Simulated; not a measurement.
# Ge2Au2Y2, a composed functional: a self-consistent calculation at fixed positions

Program: an electronic-structure code (development build), plane waves with its own PAW datasets. The cell is strained, with displaced atoms. It was generated, and needn't be a real material.

## Input

Lengths are in Å, energies in eV and positions fractional. Keys for the starting density, mixing and convergence are left out.

```yaml
crystal:
  lattice:
    - [2.18873, 3.83413, 0.077862]
    - [-2.106486, 3.786647, 0.115323]
    - [-0.062082, 0.184845, 7.035525]
  atoms:
    - { symbol: Ge, position: [0.326924, 0.334698, 0.825684] }
    - { symbol: Ge, position: [0.666565, 0.651009, 0.32902] }
    - { symbol: Au, position: [0.338917, 0.329885, 0.254849] }
    - { symbol: Au, position: [0.643622, 0.66821, 0.753859] }
    - { symbol: "Y", position: [0.997466, 0.016947, 0.028036] }
    - { symbol: "Y", position: [0.988146, 0.996744, 0.535893] }
kpoints:
  mp_grid: { grid: [5, 5, 3], shift: [0.0, 0.0, 0.5] }
magnetization:
  spin_polarized: false
scf:
  occupations: { method: fermi_dirac, width: 0.0179 }
  lower_state_search: "off"
hamiltonian:
  pseudopotentials: { kind: paw }
  xc: { exchange: b88, correlation: none }
basis:
  ecutwfc: 420
```

## Result

- Free energy: -42261.7633 eV per cell, -7043.6272 eV per atom (its zero depends on the PAW datasets)
- Energy extrapolated to zero smearing: -42261.7625 eV per cell
- Valence electrons: 88
- k-points at the start of the run: 38
- Spin: not polarised

Electrons near each atom are the smooth valence density's integral over a sphere (radii in Å: Ge 1.40, Au 1.40, Y 1.40). The spheres may overlap, only waves up to 11 Å⁻¹ are summed, and the values aren't ionic charges.

| Atom | Electrons |
|---|---|
| Ge 1 | 13.33 |
| Ge 2 | 13.30 |
| Au 3 | 18.14 |
| Au 4 | 18.17 |
| Y 5 | 8.99 |
| Y 6 | 9.01 |

Long-wave Fourier components of the smooth valence density, as the integral over the cell of the density times exp(-iG·r), in electrons:

| h k l | d, Å | Re | Im |
|---|---|---|---|
| 0 0 1 | 7.028 | -0.26 | 0.57 |
| 1 1 0 | 3.806 | -9.12 | -1.39 |
| 1 0 0 | 3.776 | -13.3 | -0.50 |
| 0 1 0 | 3.704 | -12.2 | -1.20 |
| 0 0 2 | 3.514 | -26.9 | 14.1 |
| 1 1 1 | 3.422 | 6.57 | 7.50 |
| 1 0 1 | 3.340 | -4.63 | -8.83 |
| 0 1 1 | 3.334 | -6.67 | -7.42 |
| 1 0 -1 | 3.313 | 5.28 | -7.64 |
| 1 1 -1 | 3.276 | -6.93 | 6.20 |
| 0 1 -1 | 3.223 | 7.43 | -8.83 |
| 1 1 2 | 2.651 | 22.5 | -10.4 |
| 0 1 2 | 2.603 | 23.5 | -11.8 |
| 1 0 2 | 2.585 | 24.5 | -9.74 |

This state isn't known to be the ground state.
